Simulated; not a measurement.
# In4Ga2Te8, PBE: a self-consistent calculation at fixed positions

Program: an electronic-structure code (development build), plane waves with its own PAW datasets. The cell is a known structure type with other elements put in, at an estimated volume. It was generated, and needn't be a real material.

## Input

Lengths are in Å, energies in eV and positions fractional. Keys for the starting density, mixing and convergence are left out.

```yaml
crystal:
  lattice:
    - [3.279152, 5.653861, 0.0]
    - [3.279152, -5.653861, 0.0]
    - [0.0, 0.0, -11.320372]
  atoms:
    - { symbol: In, position: [0.2319, 0.7633, 0.0] }
    - { symbol: In, position: [0.7681, 0.2367, 0.0] }
    - { symbol: In, position: [0.7633, 0.2319, 0.5] }
    - { symbol: In, position: [0.2367, 0.7681, 0.5] }
    - { symbol: Ga, position: [0.5, 0.5, 0.75] }
    - { symbol: Ga, position: [0.5, 0.5, 0.25] }
    - { symbol: Te, position: [0.6577, 0.7945, 0.0] }
    - { symbol: Te, position: [0.3423, 0.2055, 0.0] }
    - { symbol: Te, position: [0.7945, 0.6577, 0.5] }
    - { symbol: Te, position: [0.2055, 0.3423, 0.5] }
    - { symbol: Te, position: [0.5, 0.0, 0.6836] }
    - { symbol: Te, position: [0.0, 0.5, 0.8164] }
    - { symbol: Te, position: [0.5, 0.0, 0.3164] }
    - { symbol: Te, position: [0.0, 0.5, 0.1836] }
kpoints:
  mp_grid: { grid: [3, 3, 2], shift: [0.5, 0.5, 0.5] }
magnetization:
  spin_polarized: false
scf:
  occupations: { method: fermi_dirac, width: 0.0537 }
  lower_state_search: "off"
hamiltonian:
  pseudopotentials: { kind: paw }
  xc: pbe
basis:
  ecutwfc: 420
```

## Result

- Free energy: -85796.4320 eV per cell, -6128.3166 eV per atom (its zero depends on the PAW datasets)
- Energy extrapolated to zero smearing: -85796.3853 eV per cell
- Valence electrons: 206
- k-points at the start of the run: 4
- Spin: not polarised

Electrons near each atom are the smooth valence density's integral over a sphere (radii in Å: In 1.40, Ga 1.40, Te 1.40). The spheres may overlap, only waves up to 11 Å⁻¹ are summed, and the values aren't ionic charges.

| Atom | Electrons |
|---|---|
| In 1 | 11.73 |
| In 2 | 11.73 |
| In 3 | 11.73 |
| In 4 | 11.73 |
| Ga 5 | 11.53 |
| Ga 6 | 11.53 |
| Te 7 | 14.20 |
| Te 8 | 14.20 |
| Te 9 | 14.20 |
| Te 10 | 14.20 |
| Te 11 | 14.18 |
| Te 12 | 14.18 |
| Te 13 | 14.18 |
| Te 14 | 14.18 |

Long-wave Fourier components of the smooth valence density, as its integral over the cell times exp(-iG·r), in electrons:

| h k l | d, Å | Re | Im |
|---|---|---|---|
| 0 1 0 | 5.673 | -25.9 | 0.00 |
| 1 0 0 | 5.673 | -25.9 | 0.00 |
| 0 0 2 | 5.660 | 38.0 | 0.00 |
| 1 -1 0 | 5.654 | -38.2 | 0.00 |
| 0 1 1 | 5.072 | -0.28 | 0.00 |
| 0 1 -1 | 5.072 | -0.28 | 0.00 |
| 1 0 1 | 5.072 | 0.28 | 0.00 |
| 1 0 -1 | 5.072 | 0.28 | 0.00 |
| 0 1 2 | 4.007 | 17.9 | 0.00 |
| 0 1 -2 | 4.007 | 17.9 | 0.00 |
| 1 0 2 | 4.007 | 17.9 | 0.00 |
| 1 0 -2 | 4.007 | 17.9 | 0.00 |
| 1 -1 2 | 4.000 | 4.26 | 0.00 |
| 1 -1 -2 | 4.000 | 4.26 | 0.00 |

This state isn't known to be the ground state.
